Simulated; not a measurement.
# SrAs4Rh6, r2SCAN: a self-consistent calculation at fixed positions

Program: an electronic-structure code (development build), plane waves with its own PAW datasets. The cell is a crystal's, with a point defect. It was generated, and needn't be a real material.

## Input

Lengths are in Å, energies in eV and positions fractional. Keys for the starting density, mixing and convergence are left out.

```yaml
crystal:
  lattice:
    - [7.3726, -0.015184, -0.006288]
    - [-3.69945, 6.371441, -0.000144]
    - [-0.003332, -0.002012, 3.89978]
  atoms:
    - { symbol: Sr, position: [0.982901, 0.992756, 0.990768] }
    - { symbol: As, position: [0.811814, 0.189711, 0.485952] }
    - { symbol: Rh, position: [0.37441, 0.182393, 0.484229] }
    - { symbol: As, position: [0.822483, 0.633149, 0.507494] }
    - { symbol: Rh, position: [0.526507, 0.46691, 0.977444] }
    - { symbol: As, position: [0.929088, 0.466919, 0.002831] }
    - { symbol: Rh, position: [0.53486, 0.06492, 0.006546] }
    - { symbol: As, position: [0.338518, 0.673188, 0.998887] }
    - { symbol: Rh, position: [0.20318, 0.788586, 0.502093] }
    - { symbol: Rh, position: [0.591493, 0.79108, 0.485718] }
    - { symbol: Rh, position: [0.203425, 0.40569, 0.508447] }
kpoints:
  mp_grid: { grid: [3, 3, 5], shift: [0.0, 0.0, 0.0] }
magnetization:
  spin_polarized: false
scf:
  occupations: { method: fermi_dirac }
  lower_state_search: "off"
hamiltonian:
  pseudopotentials: { kind: paw }
  xc: r2scan
basis:
  ecutwfc: 500
```

## Result

- Free energy: -61506.8089 eV per cell, -5591.5281 eV per atom (its zero depends on the PAW datasets)
- Energy extrapolated to zero smearing: -61506.6553 eV per cell
- Valence electrons: 172
- k-points at the start of the run: 23
- Spin: not polarised

Electrons near each atom are the smooth valence density's integral over a sphere (radii in Å: Sr 1.40, As 1.40, Rh 1.40). The spheres may overlap, only waves up to 11 Å⁻¹ are summed, and the values aren't ionic charges.

| Atom | Electrons |
|---|---|
| Sr 1 | 8.16 |
| As 2 | 14.32 |
| Rh 3 | 16.34 |
| As 4 | 14.34 |
| Rh 5 | 16.24 |
| As 6 | 14.10 |
| Rh 7 | 16.30 |
| As 8 | 14.57 |
| Rh 9 | 16.45 |
| Rh 10 | 16.42 |
| Rh 11 | 16.39 |

Long-wave Fourier components of the smooth valence density, as its integral over the cell times exp(-iG·r), in electrons:

| h k l | d, Å | Re | Im |
|---|---|---|---|
| 1 -1 0 | 6.391 | -15.7 | 4.35 |
| 1 0 0 | 6.368 | -20.4 | -6.03 |
| 0 1 0 | 6.364 | -15.1 | 4.92 |
| 0 0 1 | 3.900 | -19.7 | -0.53 |
| 2 -1 0 | 3.686 | -6.94 | -0.29 |
| 1 -2 0 | 3.684 | -6.89 | -0.34 |
| 1 1 0 | 3.671 | -7.33 | 2.24 |
| 1 -1 -1 | 3.330 | -9.72 | -4.82 |
| 1 0 -1 | 3.329 | -12.1 | 4.46 |
| 1 -1 1 | 3.328 | -7.88 | 0.45 |
| 0 1 -1 | 3.327 | -7.43 | 0.53 |
| 0 1 1 | 3.324 | -9.54 | -6.48 |
| 1 0 1 | 3.323 | -10.4 | 5.87 |
| 2 -2 0 | 3.196 | -0.74 | -9.39 |

This state isn't known to be the ground state.
